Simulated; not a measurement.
# GaMn3N, PBE with spin-orbit coupling: a self-consistent calculation at fixed positions

Program: an electronic-structure code (development build), plane waves with its own PAW datasets. The cell is strained, with displaced atoms. It was generated, and needn't be a real material.

## Input

Lengths are in Å, energies in eV and positions fractional. Keys for the starting density, mixing and convergence are left out.

```yaml
crystal:
  lattice:
    - [3.862104, 0.035147, 0.06445]
    - [0.035147, 3.944691, -0.068561]
    - [0.06445, -0.068561, 3.911253]
  atoms:
    - { symbol: Ga, position: [0.936161, 0.920972, 0.039852] }
    - { symbol: Mn, position: [0.969943, 0.53244, 0.448508] }
    - { symbol: Mn, position: [0.467717, 0.974247, 0.523003] }
    - { symbol: Mn, position: [0.461117, 0.477878, 0.961365] }
    - { symbol: "N", position: [0.450949, 0.478689, 0.51637] }
kpoints:
  mp_grid: { grid: [5, 5, 5], shift: [0.0, 0.0, 0.0] }
magnetization:
  noncollinear: true
  spin_orbit: true
scf:
  occupations: { method: fermi_dirac }
hamiltonian:
  pseudopotentials: { kind: paw_fr }
  xc: pbe
basis:
  ecutwfc: 420
```

## Result

- Free energy: -15864.1248 eV per cell, -3172.8250 eV per atom (its zero depends on the PAW datasets)
- Energy extrapolated to zero smearing: -15864.0023 eV per cell
- Valence electrons: 63
- k-points at the start of the run: 63
- Spin: spinor wavefunctions, with every site's spin moment under 0.01 μB

Electrons near each atom are the smooth valence density's integral over a sphere (radii in Å: Ga 1.40, Mn 1.40, N 1.02). The spheres may overlap, only waves up to 11 Å⁻¹ are summed, and the values aren't ionic charges.

| Atom | Electrons |
|---|---|
| Ga 1 | 12.29 |
| Mn 2 | 15.11 |
| Mn 3 | 14.95 |
| Mn 4 | 15.23 |
| N 5 | 5.21 |

Long-wave Fourier components of the smooth valence density, as the integral over the cell of the density times exp(-iG·r), in electrons:

| h k l | d, Å | Re | Im |
|---|---|---|---|
| 0 1 0 | 3.942 | -6.54 | 7.16 |
| 0 0 1 | 3.908 | -5.41 | -1.35 |
| 1 0 0 | 3.860 | -5.69 | -0.19 |
| 0 1 -1 | 2.826 | -1.44 | -0.33 |
| 1 0 1 | 2.794 | 4.13 | -7.09 |
| 1 1 0 | 2.784 | -1.82 | 8.50 |
| 1 -1 0 | 2.732 | 2.45 | -3.42 |
| 0 1 1 | 2.728 | 2.25 | -0.50 |
| 1 0 -1 | 2.701 | -0.70 | 11.1 |
| 1 -1 1 | 2.292 | 27.4 | 4.84 |
| 1 1 -1 | 2.268 | 24.5 | 8.04 |
| 1 1 1 | 2.267 | 26.8 | 13.1 |
| 1 -1 -1 | 2.190 | 29.3 | 1.40 |
| 0 2 0 | 1.971 | 26.5 | 7.74 |

A later search on this cell and these settings reached a state 117 meV per atom lower, so the state above isn't the ground state.
